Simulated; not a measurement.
# F2Ba2O2Pd, r2SCAN: a self-consistent calculation at fixed positions

Program: an electronic-structure code (development build), plane waves with its own PAW datasets. The cell is strained, with displaced atoms. It was generated, and needn't be a real material.

## Input

Lengths are in Å, energies in eV and positions fractional. Keys for the starting density, mixing and convergence are left out.

```yaml
crystal:
  lattice:
    - [0.0144, 4.097291, -0.011405]
    - [4.095891, 0.0144, 0.019751]
    - [2.021639, 2.075193, -6.972459]
  atoms:
    - { symbol: F, position: [0.731695, 0.239673, 0.508447] }
    - { symbol: F, position: [0.291755, 0.727709, 0.48791] }
    - { symbol: Ba, position: [0.304937, 0.418815, 0.265629] }
    - { symbol: Ba, position: [0.669153, 0.660615, 0.761075] }
    - { symbol: O, position: [0.537505, 0.967055, 0.014499] }
    - { symbol: O, position: [0.957132, 0.484999, 0.023411] }
    - { symbol: Pd, position: [0.090261, 0.022966, 0.968579] }
kpoints:
  mp_grid: { grid: [5, 5, 3], shift: [0.0, 0.5, 0.0] }
magnetization:
  spin_polarized: false
scf:
  occupations: { method: fermi_dirac }
  lower_state_search: "off"
hamiltonian:
  pseudopotentials: { kind: paw }
  xc: r2scan
basis:
  ecutwfc: 500
```

## Result

- Free energy: -21678.2395 eV per cell, -3096.8914 eV per atom (its zero depends on the PAW datasets)
- Energy extrapolated to zero smearing: -21678.2342 eV per cell
- Valence electrons: 64
- k-points at the start of the run: 38
- Spin: not polarised

Electrons near each atom are the smooth valence density's integral over a sphere (radii in Å: F 0.96, Ba 1.40, O 0.95, Pd 1.40). The spheres may overlap, only waves up to 11 Å⁻¹ are summed, and the values aren't ionic charges.

| Atom | Electrons |
|---|---|
| F 1 | 6.73 |
| F 2 | 6.74 |
| Ba 3 | 7.48 |
| Ba 4 | 7.45 |
| O 5 | 5.71 |
| O 6 | 5.64 |
| Pd 7 | 17.44 |

Long-wave Fourier components of the smooth valence density, as the integral over the cell of the density times exp(-iG·r), in electrons:

| h k l | d, Å | Re | Im |
|---|---|---|---|
| 0 0 1 | 6.976 | 13.7 | 1.68 |
| 0 1 0 | 3.940 | 5.71 | 0.36 |
| 1 0 1 | 3.937 | 5.16 | -2.73 |
| 1 0 0 | 3.925 | 4.82 | -4.99 |
| 0 1 1 | 3.920 | 8.25 | 4.07 |
| 0 0 2 | 3.488 | 24.5 | 4.36 |
| 0 1 -1 | 3.088 | 15.8 | -4.59 |
| 1 0 2 | 3.083 | 14.5 | -0.44 |
| 1 0 -1 | 3.066 | 17.4 | -4.83 |
| 0 1 2 | 3.059 | 14.5 | 1.63 |
| 1 1 1 | 2.907 | -3.75 | -8.00 |
| 1 -1 0 | 2.886 | -2.87 | 0.27 |
| 1 1 0 | 2.686 | 8.44 | -7.74 |
| 1 1 2 | 2.680 | 13.8 | -2.72 |

This state isn't known to be the ground state.
